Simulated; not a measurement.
# PY, r2SCAN: a self-consistent calculation at fixed positions

Program: an electronic-structure code (development build), plane waves with its own PAW datasets. The cell matches entry 1538593 of the Crystallography Open Database, at 0.961 times its volume per atom.

## Input

Lengths are in Å, energies in eV and positions fractional. Keys for the starting density, mixing and convergence are left out.

```yaml
crystal:
  lattice:
    - [0.0, 2.78842686, 2.78842686]
    - [2.78842686, 0.0, 2.78842686]
    - [2.78842686, 2.78842686, 0.0]
  atoms:
    - { symbol: P, position: [0.0, 0.0, 0.0] }
    - { symbol: "Y", position: [0.5, 0.5, 0.5] }
kpoints:
  mp_grid: { grid: [6, 6, 6], shift: [0.0, 0.0, 0.0] }
magnetization:
  spin_polarized: false
scf:
  occupations: { method: fermi_dirac }
  lower_state_search: "off"
hamiltonian:
  pseudopotentials: { kind: paw }
  xc: r2scan
basis:
  ecutwfc: 500
```

## Result

- Free energy: -4622.6122 eV per cell, -2311.3061 eV per atom (its zero depends on the PAW datasets)
- Energy extrapolated to zero smearing: -4622.6089 eV per cell
- Valence electrons: 16
- k-points at the start of the run: 16
- Spin: not polarised

Electrons near each atom are the smooth valence density's integral over a sphere (radii in Å: P 1.39, Y 1.40). The spheres may overlap, only waves up to 11 Å⁻¹ are summed, and the values aren't ionic charges.

| Atom | Electrons |
|---|---|
| P 1 | 4.74 |
| Y 2 | 8.91 |

Long-wave Fourier components of the smooth valence density, as the integral over the cell of the density times exp(-iG·r), in electrons:

| h k l | d, Å | Re | Im |
|---|---|---|---|
| 0 0 1 | 3.220 | -3.49 | 0.00 |
| 0 1 0 | 3.220 | -3.49 | 0.00 |
| 1 0 0 | 3.220 | -3.49 | 0.00 |
| 1 1 1 | 3.220 | -3.49 | 0.00 |
| 0 1 1 | 2.788 | 6.36 | 0.00 |
| 1 0 1 | 2.788 | 6.36 | 0.00 |
| 1 1 0 | 2.788 | 6.36 | 0.00 |
| 0 1 -1 | 1.972 | 2.99 | 0.00 |
| 1 0 -1 | 1.972 | 2.99 | 0.00 |
| 1 1 2 | 1.972 | 2.99 | 0.00 |
| 1 2 1 | 1.972 | 2.99 | 0.00 |
| 1 -1 0 | 1.972 | 2.99 | 0.00 |
| 2 1 1 | 1.972 | 2.99 | 0.00 |
| 0 1 2 | 1.681 | -2.01 | 0.00 |

This state isn't known to be the ground state.
